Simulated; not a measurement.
# Li2S, r2SCAN: a self-consistent calculation at fixed positions

Program: an electronic-structure code (development build), plane waves with its own PAW datasets. The cell matches entry 9009060 of the Crystallography Open Database, at 0.996 times its volume per atom.

## Input

Lengths are in Å, energies in eV and positions fractional. Keys for the starting density, mixing and convergence are left out.

```yaml
crystal:
  lattice:
    - [0.0, 2.84982008, 2.84982008]
    - [2.84982008, 0.0, 2.84982008]
    - [2.84982008, 2.84982008, 0.0]
  atoms:
    - { symbol: Li, position: [0.25, 0.25, 0.25] }
    - { symbol: Li, position: [0.75, 0.75, 0.75] }
    - { symbol: S, position: [0.0, 0.0, 0.0] }
kpoints:
  mp_grid: { grid: [6, 6, 6], shift: [0.0, 0.0, 0.0] }
magnetization:
  spin_polarized: false
scf:
  occupations: { method: fermi_dirac }
  lower_state_search: "off"
hamiltonian:
  pseudopotentials: { kind: paw }
  xc: r2scan
basis:
  ecutwfc: 500
```

## Result

- Free energy: -1320.6156 eV per cell, -440.2052 eV per atom (its zero depends on the PAW datasets)
- Energy extrapolated to zero smearing: -1320.6156 eV per cell
- Valence electrons: 12
- k-points at the start of the run: 16
- Spin: not polarised

Electrons near each atom are the smooth valence density's integral over a sphere (radii in Å: Li 1.40, S 1.32). The spheres may overlap, only waves up to 11 Å⁻¹ are summed, and the values aren't ionic charges.

| Atom | Electrons |
|---|---|
| Li 1 | 2.87 |
| Li 2 | 2.87 |
| S 3 | 5.44 |

Long-wave Fourier components of the smooth valence density, as its integral over the cell times exp(-iG·r), in electrons:

| h k l | d, Å | Re | Im |
|---|---|---|---|
| 0 0 1 | 3.291 | 3.16 | 0.00 |
| 0 1 0 | 3.291 | 3.16 | 0.00 |
| 1 0 0 | 3.291 | 3.16 | 0.00 |
| 1 1 1 | 3.291 | 3.16 | 0.00 |
| 0 1 1 | 2.850 | -1.16 | 0.00 |
| 1 0 1 | 2.850 | -1.16 | 0.00 |
| 1 1 0 | 2.850 | -1.16 | 0.00 |
| 1 2 1 | 2.015 | 3.78 | 0.00 |
| 2 1 1 | 2.015 | 3.78 | 0.00 |
| 0 1 -1 | 2.015 | 3.78 | 0.00 |
| 1 0 -1 | 2.015 | 3.78 | 0.00 |
| 1 1 2 | 2.015 | 3.78 | 0.00 |
| 1 -1 0 | 2.015 | 3.78 | 0.00 |
| 0 1 2 | 1.718 | 0.20 | 0.00 |

This state isn't known to be the ground state.
